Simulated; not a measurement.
# Re2Ga2Si2, PBE: a self-consistent calculation at fixed positions

Program: an electronic-structure code (development build), plane waves with its own PAW datasets. The cell is strained, with displaced atoms. It was generated, and needn't be a real material.

## Input

Lengths are in Å, energies in eV and positions fractional. Keys for the starting density, mixing and convergence are left out.

```yaml
crystal:
  lattice:
    - [3.158224, -0.004519, -0.002297]
    - [-0.004519, 3.176145, 0.005364]
    - [-0.005792, 0.013524, 8.121099]
  atoms:
    - { symbol: Re, position: [0.645628, 0.683016, 0.743591] }
    - { symbol: Re, position: [0.243979, 0.271876, 0.259682] }
    - { symbol: Ga, position: [0.248651, 0.283752, 0.911088] }
    - { symbol: Ga, position: [0.705706, 0.78953, 0.083934] }
    - { symbol: Si, position: [0.682536, 0.725987, 0.408088] }
    - { symbol: Si, position: [0.264975, 0.353816, 0.5745] }
kpoints:
  mp_grid: { grid: [6, 6, 3], shift: [0.0, 0.5, 0.0] }
magnetization:
  spin_polarized: false
scf:
  occupations: { method: fermi_dirac }
  lower_state_search: "off"
hamiltonian:
  pseudopotentials: { kind: paw }
  xc: pbe
basis:
  ecutwfc: 420
```

## Result

- Free energy: -30572.5440 eV per cell, -5095.4240 eV per atom (its zero depends on the PAW datasets)
- Energy extrapolated to zero smearing: -30572.5351 eV per cell
- Valence electrons: 64
- k-points at the start of the run: 54
- Spin: not polarised

Electrons near each atom are the smooth valence density's integral over a sphere (radii in Å: Re 1.40, Ga 1.40, Si 1.40). The spheres may overlap, only waves up to 11 Å⁻¹ are summed, and the values aren't ionic charges.

| Atom | Electrons |
|---|---|
| Re 1 | 14.15 |
| Re 2 | 14.01 |
| Ga 3 | 12.79 |
| Ga 4 | 12.57 |
| Si 5 | 4.10 |
| Si 6 | 4.32 |

Long-wave Fourier components of the smooth valence density, as its integral over the cell times exp(-iG·r), in electrons:

| h k l | d, Å | Re | Im |
|---|---|---|---|
| 0 0 1 | 8.121 | 13.7 | 0.05 |
| 0 0 2 | 4.061 | -9.54 | 0.98 |
| 0 1 0 | 3.176 | -5.59 | -0.53 |
| 1 0 0 | 3.158 | -8.31 | -2.31 |
| 0 1 1 | 2.961 | -4.25 | -4.49 |
| 0 1 -1 | 2.955 | 6.74 | 4.75 |
| 1 0 -1 | 2.945 | 3.01 | 4.03 |
| 1 0 1 | 2.942 | -5.82 | -3.59 |
| 0 0 3 | 2.707 | 1.33 | -0.17 |
| 0 1 2 | 2.506 | 18.2 | -2.12 |
| 0 1 -2 | 2.498 | -10.9 | 3.83 |
| 1 0 -2 | 2.495 | -11.9 | -0.70 |
| 1 0 2 | 2.491 | 17.1 | 3.72 |
| 1 -1 0 | 2.243 | 25.3 | 7.96 |

This state isn't known to be the ground state.
